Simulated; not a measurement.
# Co2N2, PBE +U: a self-consistent calculation at fixed positions

Program: an electronic-structure code (development build), plane waves with its own PAW datasets. The cell is a known structure type with other elements put in, at an estimated volume. It was generated, and needn't be a real material.

## Input

Lengths are in Å, energies in eV and positions fractional. Keys for the starting density, mixing and convergence are left out.

```yaml
crystal:
  lattice:
    - [4.14282221, 2.0714111, 2.0714111]
    - [2.0714111, 4.14282221, 2.0714111]
    - [2.0714111, 2.0714111, 4.14282221]
  atoms:
    - { symbol: Co, position: [0.0, 0.0, 0.0], spin: 4.0 }
    - { symbol: Co, position: [0.5, 0.5, 0.5], spin: 4.0 }
    - { symbol: "N", position: [0.25, 0.25, 0.25] }
    - { symbol: "N", position: [0.75, 0.75, 0.75] }
kpoints:
  mp_grid: { grid: [7, 7, 7], shift: [0.5, 0.5, 0.5] }
magnetization:
  spin_polarized: true
scf:
  occupations: { method: fermi_dirac }
hamiltonian:
  pseudopotentials: { kind: paw }
  xc: pbe
  hubbard:
    projectors: all-electron-ortho-atomic
    sites: [{ species: Co, l: d, u_eff: 2.7 }]
basis:
  ecutwfc: 420
```

## Result

- Free energy: -11014.7859 eV per cell, -2753.6965 eV per atom (its zero depends on the PAW datasets)
- Energy extrapolated to zero smearing: -11014.7678 eV per cell
- Valence electrons: 44
- k-points at the start of the run: 172 (the crystal's symmetry wasn't imposed)
- Spin: collinear
- Total spin moment of the cell: about 4.0 μB

Electrons near each atom are the smooth valence density's integral over a sphere (radii in Å: Co 1.39, N 1.02). The spheres may overlap, only waves up to 11 Å⁻¹ are summed, and the values aren't ionic charges. The spin moments are the program's own, from other spheres that don't overlap.

| Atom | Electrons | Spin moment, μB |
|---|---|---|
| Co 1 | 17.05 | 1.97 |
| Co 2 | 17.04 | 1.99 |
| N 3 | 4.88 | -0.09 |
| N 4 | 4.88 | -0.09 |

Long-wave Fourier components of the smooth valence density, as its integral over the cell times exp(-iG·r), in electrons:

| h k l | d, Å | Re | Im |
|---|---|---|---|
| 0 0 1 | 2.498 | 0.05 | 0.00 |
| 1 0 0 | 2.498 | 0.05 | 0.00 |
| 0 1 0 | 2.498 | 0.05 | 0.00 |
| 0 1 1 | 2.392 | 16.5 | 0.00 |
| 1 0 1 | 2.392 | 16.5 | 0.00 |
| 1 1 0 | 2.392 | 16.5 | 0.00 |
| 2 2 2 | 2.392 | 16.5 | 0.00 |
| 2 1 1 | 2.071 | 24.0 | 0.00 |
| 1 1 2 | 2.071 | 24.0 | 0.00 |
| 1 2 1 | 2.071 | 24.0 | 0.00 |
| 2 2 1 | 1.901 | -0.10 | 0.00 |
| 1 2 2 | 1.901 | -0.10 | 0.00 |
| 2 3 2 | 1.595 | -0.15 | 0.00 |
| 3 3 3 | 1.595 | -0.08 | 0.00 |

This state isn't known to be the ground state.
